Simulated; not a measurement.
# B4Ir4Eu2, PBE: a self-consistent calculation at fixed positions

Program: an electronic-structure code (development build), plane waves with its own PAW datasets. The cell is strained, with displaced atoms. It was generated, and needn't be a real material.

## Input

Lengths are in Å, energies in eV and positions fractional. Keys for the starting density, mixing and convergence are left out.

```yaml
crystal:
  lattice:
    - [0.005529, 4.551713, 2.949681]
    - [-0.007299, -4.532633, 2.92004]
    - [5.170717, -0.002213, -2.936431]
  atoms:
    - { symbol: B, position: [0.713003, 0.787329, 0.274984] }
    - { symbol: B, position: [0.028643, 0.409172, 0.243047] }
    - { symbol: B, position: [0.278244, 0.185558, 0.710592] }
    - { symbol: B, position: [0.971928, 0.550807, 0.758674] }
    - { symbol: Ir, position: [0.757327, 0.49996, 0.983601] }
    - { symbol: Ir, position: [0.966341, 0.718879, 0.49244] }
    - { symbol: Ir, position: [0.242164, 0.530994, 0.985623] }
    - { symbol: Ir, position: [0.01558, 0.238057, 0.500209] }
    - { symbol: Eu, position: [0.325357, 0.116221, 0.240661] }
    - { symbol: Eu, position: [0.631398, 0.861134, 0.729616] }
kpoints:
  mp_grid: { grid: [4, 4, 4], shift: [0.0, 0.5, 0.5] }
magnetization:
  spin_polarized: false
scf:
  occupations: { method: fermi_dirac }
  lower_state_search: "off"
hamiltonian:
  pseudopotentials: { kind: paw }
  xc: pbe
basis:
  ecutwfc: 420
```

## Result

- Free energy: -65887.5540 eV per cell, -6588.7554 eV per atom (its zero depends on the PAW datasets)
- Energy extrapolated to zero smearing: -65886.7465 eV per cell
- Valence electrons: 114
- k-points at the start of the run: 32
- Spin: not polarised

Electrons near each atom are the smooth valence density's integral over a sphere (radii in Å: B 1.15, Ir 1.40, Eu 1.40). The spheres may overlap, only waves up to 11 Å⁻¹ are summed, and the values aren't ionic charges.

| Atom | Electrons |
|---|---|
| B 1 | 3.63 |
| B 2 | 3.28 |
| B 3 | 3.61 |
| B 4 | 4.14 |
| Ir 5 | 16.57 |
| Ir 6 | 16.84 |
| Ir 7 | 16.76 |
| Ir 8 | 17.04 |
| Eu 9 | 14.90 |
| Eu 10 | 14.87 |

Long-wave Fourier components of the smooth valence density, as its integral over the cell times exp(-iG·r), in electrons:

| h k l | d, Å | Re | Im |
|---|---|---|---|
| 0 0 1 | 5.170 | -1.73 | 1.95 |
| 1 -1 0 | 4.542 | 3.84 | -0.05 |
| 1 0 0 | 4.463 | 16.2 | -0.52 |
| 1 0 -1 | 4.459 | -6.27 | -0.05 |
| 0 1 -1 | 4.443 | -9.78 | 4.87 |
| 0 1 0 | 4.436 | -12.5 | 3.26 |
| 1 -1 1 | 3.417 | -23.8 | -4.09 |
| 1 -1 -1 | 3.407 | 11.4 | 0.09 |
| 1 1 -1 | 2.935 | 8.94 | 1.02 |
| 1 0 1 | 2.829 | -29.6 | -4.50 |
| 1 0 -2 | 2.826 | 28.0 | -0.67 |
| 0 1 -2 | 2.825 | -28.9 | 7.28 |
| 0 1 1 | 2.819 | -29.3 | -1.87 |
| 2 -1 0 | 2.612 | 3.01 | -1.20 |

This state isn't known to be the ground state.
